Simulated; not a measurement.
# Br, r2SCAN: a self-consistent calculation at fixed positions

Program: an electronic-structure code (development build), plane waves with its own PAW datasets. The cell is a known structure type with other elements put in, at an estimated volume. It was generated, and needn't be a real material.

## Input

Lengths are in Å, energies in eV and positions fractional. Keys for the starting density, mixing and convergence are left out.

```yaml
crystal:
  lattice:
    - [0.0, 2.590804, 2.590804]
    - [2.590804, 0.0, 2.590804]
    - [2.590804, 2.590804, 0.0]
  atoms:
    - { symbol: Br, position: [0.0, 0.0, 0.0] }
kpoints:
  mp_grid: { grid: [6, 6, 6], shift: [0.0, 0.0, 0.0] }
magnetization:
  spin_polarized: false
scf:
  occupations: { method: fermi_dirac, width: 0.0812 }
  lower_state_search: "off"
hamiltonian:
  pseudopotentials: { kind: paw }
  xc: r2scan
basis:
  ecutwfc: 500
```

## Result

- Free energy: -2792.0252 eV per cell, -2792.0252 eV per atom (its zero depends on the PAW datasets)
- Energy extrapolated to zero smearing: -2791.9959 eV per cell
- Valence electrons: 7
- k-points at the start of the run: 16
- Spin: not polarised

Electrons near each atom are the smooth valence density's integral over a sphere (radii in Å: Br 1.40). The spheres may overlap, only waves up to 11 Å⁻¹ are summed, and the values aren't ionic charges.

| Atom | Electrons |
|---|---|
| Br 1 | 5.70 |

Long-wave Fourier components of the smooth valence density, as its integral over the cell times exp(-iG·r), in electrons:

| h k l | d, Å | Re | Im |
|---|---|---|---|
| 0 0 1 | 2.992 | 2.73 | 0.00 |
| 0 1 0 | 2.992 | 2.73 | 0.00 |
| 1 0 0 | 2.992 | 2.73 | 0.00 |
| 1 1 1 | 2.992 | 2.73 | 0.00 |
| 0 1 1 | 2.591 | 1.99 | 0.00 |
| 1 0 1 | 2.591 | 1.99 | 0.00 |
| 1 1 0 | 2.591 | 1.99 | 0.00 |
| 0 1 -1 | 1.832 | 0.43 | 0.00 |
| 1 0 -1 | 1.832 | 0.43 | 0.00 |
| 1 1 2 | 1.832 | 0.43 | 0.00 |
| 1 2 1 | 1.832 | 0.43 | 0.00 |
| 1 -1 0 | 1.832 | 0.43 | 0.00 |
| 2 1 1 | 1.832 | 0.43 | 0.00 |
| 0 0 2 | 1.496 | -0.10 | 0.00 |

This state isn't known to be the ground state.
